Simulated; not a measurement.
# CN2H6, LC-ωPBE: a self-consistent calculation at fixed positions

Program: an electronic-structure code (development build), plane waves with its own PAW datasets. The system is an isolated atom, molecule or cluster in a periodic box.

## Input

Lengths are in Å, energies in eV and positions fractional. Keys for the starting density, mixing and convergence are left out.

```yaml
crystal:
  lattice:
    - [12.52967, 0.0, 0.0]
    - [0.0, 11.562619, 0.0]
    - [0.0, 0.0, 11.836516]
  atoms:
    - { symbol: C, position: [0.558339992, 0.504034926, 0.441367387] }
    - { symbol: "N", position: [0.511807302, 0.518650913, 0.550125378] }
    - { symbol: "N", position: [0.405963399, 0.484092604, 0.541700635] }
    - { symbol: H, position: [0.514337024, 0.549278111, 0.383714586] }
    - { symbol: H, position: [0.637512889, 0.529510513, 0.443099026] }
    - { symbol: H, position: [0.555519469, 0.415336684, 0.414721139] }
    - { symbol: H, position: [0.505789026, 0.607195942, 0.561614726] }
    - { symbol: H, position: [0.40601503, 0.392804058, 0.54441873] }
    - { symbol: H, position: [0.362487111, 0.50855646, 0.616285414] }
kpoints:
  mp_grid: { grid: [1, 1, 1], shift: [0, 0, 0] }
magnetization:
  spin_polarized: false
scf:
  occupations: { method: fermi_dirac }
hamiltonian:
  pseudopotentials: { kind: paw }
  xc: lc_wpbe
basis:
  ecutwfc: 420
```

## Result

- Free energy: -1116.7835 eV per cell, -124.0871 eV per atom (its zero depends on the PAW datasets)
- Valence electrons: 20
- k-points at the start of the run: 1
- Spin: not polarised

Electrons near each atom are the smooth valence density's integral over a sphere (radii in Å: C 1.06, N 1.02, H 0.66). The spheres may overlap, only waves up to 11 Å⁻¹ are summed, and the values aren't ionic charges.

| Atom | Electrons |
|---|---|
| C 1 | 4.97 |
| N 2 | 5.65 |
| N 3 | 5.50 |
| H 4 | 0.98 |
| H 5 | 0.95 |
| H 6 | 0.91 |
| H 7 | 0.95 |
| H 8 | 0.91 |
| H 9 | 0.87 |

Long-wave Fourier components of the smooth valence density, as its integral over the cell times exp(-iG·r), in electrons:

| h k l | d, Å | Re | Im |
|---|---|---|---|
| 1 0 0 | 12.530 | -17.5 | -1.03 |
| 0 0 1 | 11.836 | -18.0 | 1.14 |
| 0 1 0 | 11.563 | -18.8 | 0.19 |
| 1 0 1 | 8.604 | 17.7 | 0.06 |
| 1 0 -1 | 8.604 | 13.7 | 1.91 |
| 1 1 0 | 8.497 | 15.8 | 0.67 |
| 1 -1 0 | 8.497 | 17.0 | 1.26 |
| 0 1 1 | 8.271 | 16.8 | -1.22 |
| 0 1 -1 | 8.271 | 16.9 | 0.96 |
| 1 1 1 | 6.903 | -16.0 | 0.04 |
| 1 1 -1 | 6.903 | -12.4 | -1.42 |
| 1 -1 1 | 6.903 | -17.3 | -0.13 |
| 1 -1 -1 | 6.903 | -13.3 | -2.19 |
| 2 0 0 | 6.265 | 11.3 | 1.09 |

This state isn't known to be the ground state.
